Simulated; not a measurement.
# Ir6Lu2Ge8, r2SCAN +U: a self-consistent calculation at fixed positions

Program: an electronic-structure code (development build), plane waves with its own PAW datasets. The cell is a known structure type with other elements put in, then strained and with its atoms displaced. It was generated, and needn't be a real material.

## Input

Lengths are in Å, energies in eV and positions fractional. Keys for the starting density, mixing and convergence are left out.

```yaml
crystal:
  lattice:
    - [8.733931, -0.030457, 0.052812]
    - [-4.393342, 7.689556, 0.020889]
    - [0.024398, 0.025229, 4.042726]
  atoms:
    - { symbol: Ir, position: [0.069038, 0.330839, 0.251715] }
    - { symbol: Ir, position: [0.746283, 0.075873, 0.745622] }
    - { symbol: Ir, position: [0.675293, 0.746472, 0.251312] }
    - { symbol: Ir, position: [0.922275, 0.670266, 0.762427] }
    - { symbol: Ir, position: [0.253971, 0.925375, 0.251435] }
    - { symbol: Ir, position: [0.33172, 0.258038, 0.746223] }
    - { symbol: Lu, position: [0.332043, 0.664795, 0.74684] }
    - { symbol: Lu, position: [0.673859, 0.335993, 0.252712] }
    - { symbol: Ge, position: [0.003753, 0.002642, 0.998065] }
    - { symbol: Ge, position: [0.998881, 0.997818, 0.496702] }
    - { symbol: Ge, position: [0.396702, 0.44183, 0.247173] }
    - { symbol: Ge, position: [0.955529, 0.394638, 0.751928] }
    - { symbol: Ge, position: [0.56365, 0.958488, 0.250885] }
    - { symbol: Ge, position: [0.605454, 0.560315, 0.746472] }
    - { symbol: Ge, position: [0.04652, 0.611329, 0.250143] }
    - { symbol: Ge, position: [0.438401, 0.040785, 0.744152] }
kpoints:
  mp_grid: { grid: [3, 3, 5], shift: [0.0, 0.0, 0.5] }
magnetization:
  spin_polarized: false
scf:
  occupations: { method: fermi_dirac }
  lower_state_search: "off"
hamiltonian:
  pseudopotentials: { kind: paw }
  xc: r2scan
  hubbard:
    projectors: all-electron-ortho-atomic
    sites: [{ species: Ir, l: d, u_eff: 1.7 }]
basis:
  ecutwfc: 500
```

## Result

- Free energy: -135596.0268 eV per cell, -8474.7517 eV per atom (its zero depends on the PAW datasets)
- Energy extrapolated to zero smearing: -135595.8824 eV per cell
- Valence electrons: 264
- k-points at the start of the run: 23
- Spin: not polarised

Electrons near each atom are the smooth valence density's integral over a sphere (radii in Å: Ir 1.40, Lu 1.40, Ge 1.40). The spheres may overlap, only waves up to 11 Å⁻¹ are summed, and the values aren't ionic charges.

| Atom | Electrons |
|---|---|
| Ir 1 | 16.07 |
| Ir 2 | 16.10 |
| Ir 3 | 16.08 |
| Ir 4 | 16.10 |
| Ir 5 | 16.11 |
| Ir 6 | 16.08 |
| Lu 7 | 22.82 |
| Lu 8 | 22.81 |
| Ge 9 | 13.85 |
| Ge 10 | 13.87 |
| Ge 11 | 13.44 |
| Ge 12 | 13.50 |
| Ge 13 | 13.46 |
| Ge 14 | 13.50 |
| Ge 15 | 13.48 |
| Ge 16 | 13.45 |

Eigenvalues of the Hubbard occupation matrices (for one spin):

- Ir 1 5d: 0.78 0.79 0.82 0.85 0.86
- Ir 2 5d: 0.78 0.78 0.82 0.86 0.87
- Ir 3 5d: 0.77 0.79 0.83 0.84 0.87
- Ir 4 5d: 0.78 0.78 0.81 0.86 0.87
- Ir 5 5d: 0.77 0.79 0.82 0.85 0.87
- Ir 6 5d: 0.77 0.79 0.82 0.86 0.87

Long-wave Fourier components of the smooth valence density, as its integral over the cell times exp(-iG·r), in electrons:

| h k l | d, Å | Re | Im |
|---|---|---|---|
| 0 1 0 | 7.674 | -5.48 | 0.58 |
| 1 -1 0 | 7.614 | -5.58 | -0.22 |
| 1 0 0 | 7.568 | -3.32 | 1.41 |
| 1 -2 0 | 4.428 | 4.15 | -1.21 |
| 1 1 0 | 4.401 | 6.74 | -0.57 |
| 2 -1 0 | 4.367 | 5.24 | -0.78 |
| 0 0 1 | 4.042 | -1.15 | -0.15 |
| 0 2 0 | 3.837 | 19.9 | 0.41 |
| 2 -2 0 | 3.807 | 20.1 | -1.23 |
| 2 0 0 | 3.784 | 16.8 | 1.35 |
| 0 1 1 | 3.595 | -8.53 | 0.17 |
| 1 0 1 | 3.591 | 10.9 | -1.35 |
| 1 -1 1 | 3.577 | -8.22 | -0.04 |
| 1 -1 -1 | 3.564 | 9.05 | -1.62 |

This state isn't known to be the ground state.
